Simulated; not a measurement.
# Ge2Pb2P4, r2SCAN: a self-consistent calculation at fixed positions

Program: an electronic-structure code (development build), plane waves with its own PAW datasets. The cell is a known structure type with other elements put in, at an estimated volume. It was generated, and needn't be a real material.

## Input

Lengths are in Å, energies in eV and positions fractional. Keys for the starting density, mixing and convergence are left out.

```yaml
crystal:
  lattice:
    - [0.0, 5.881491, 0.0]
    - [5.881491, 0.0, 0.0]
    - [2.940745, 2.940745, -5.517101]
  atoms:
    - { symbol: Ge, position: [0.5, 0.5, 0.0] }
    - { symbol: Ge, position: [0.25, 0.75, 0.5] }
    - { symbol: Pb, position: [0.0, 0.0, 0.0] }
    - { symbol: Pb, position: [0.75, 0.25, 0.5] }
    - { symbol: P, position: [0.375, 0.4089, 0.75] }
    - { symbol: P, position: [0.5911, 0.125, 0.25] }
    - { symbol: P, position: [0.875, 0.8411, 0.75] }
    - { symbol: P, position: [0.1589, 0.625, 0.25] }
kpoints:
  mp_grid: { grid: [4, 4, 3], shift: [0.5, 0.5, 0.5] }
magnetization:
  spin_polarized: false
scf:
  occupations: { method: fermi_dirac }
  lower_state_search: "off"
hamiltonian:
  pseudopotentials: { kind: paw }
  xc: r2scan
basis:
  ecutwfc: 500
```

## Result

- Free energy: -35481.4508 eV per cell, -4435.1813 eV per atom (its zero depends on the PAW datasets)
- Energy extrapolated to zero smearing: -35481.3640 eV per cell
- Valence electrons: 76
- k-points at the start of the run: 16
- Spin: not polarised

Electrons near each atom are the smooth valence density's integral over a sphere (radii in Å: Ge 1.40, Pb 1.40, P 1.39). The spheres may overlap, only waves up to 11 Å⁻¹ are summed, and the values aren't ionic charges.

| Atom | Electrons |
|---|---|
| Ge 1 | 13.08 |
| Ge 2 | 13.08 |
| Pb 3 | 12.20 |
| Pb 4 | 12.20 |
| P 5 | 4.60 |
| P 6 | 4.60 |
| P 7 | 4.60 |
| P 8 | 4.60 |

Long-wave Fourier components of the smooth valence density, as its integral over the cell times exp(-iG·r), in electrons:

| h k l | d, Å | Re | Im |
|---|---|---|---|
| 0 1 0 | 5.190 | -2.10 | 2.11 |
| 0 1 1 | 5.190 | -2.11 | -2.10 |
| 1 0 0 | 5.190 | -2.11 | -2.10 |
| 1 0 1 | 5.190 | -2.10 | 2.11 |
| 1 1 2 | 3.321 | 36.8 | -8.61 |
| 1 1 0 | 3.321 | 36.8 | 8.61 |
| 1 -1 1 | 3.321 | 36.8 | 8.61 |
| 1 -1 -1 | 3.321 | 36.8 | -8.61 |
| 0 1 2 | 3.119 | -1.40 | 1.40 |
| 1 0 2 | 3.119 | -1.40 | -1.40 |
| 0 1 -1 | 3.119 | -1.40 | -1.40 |
| 1 0 -1 | 3.119 | -1.40 | 1.40 |
| 0 2 1 | 2.941 | 27.3 | 0.01 |
| 2 0 1 | 2.941 | 27.3 | 0.01 |

This state isn't known to be the ground state.
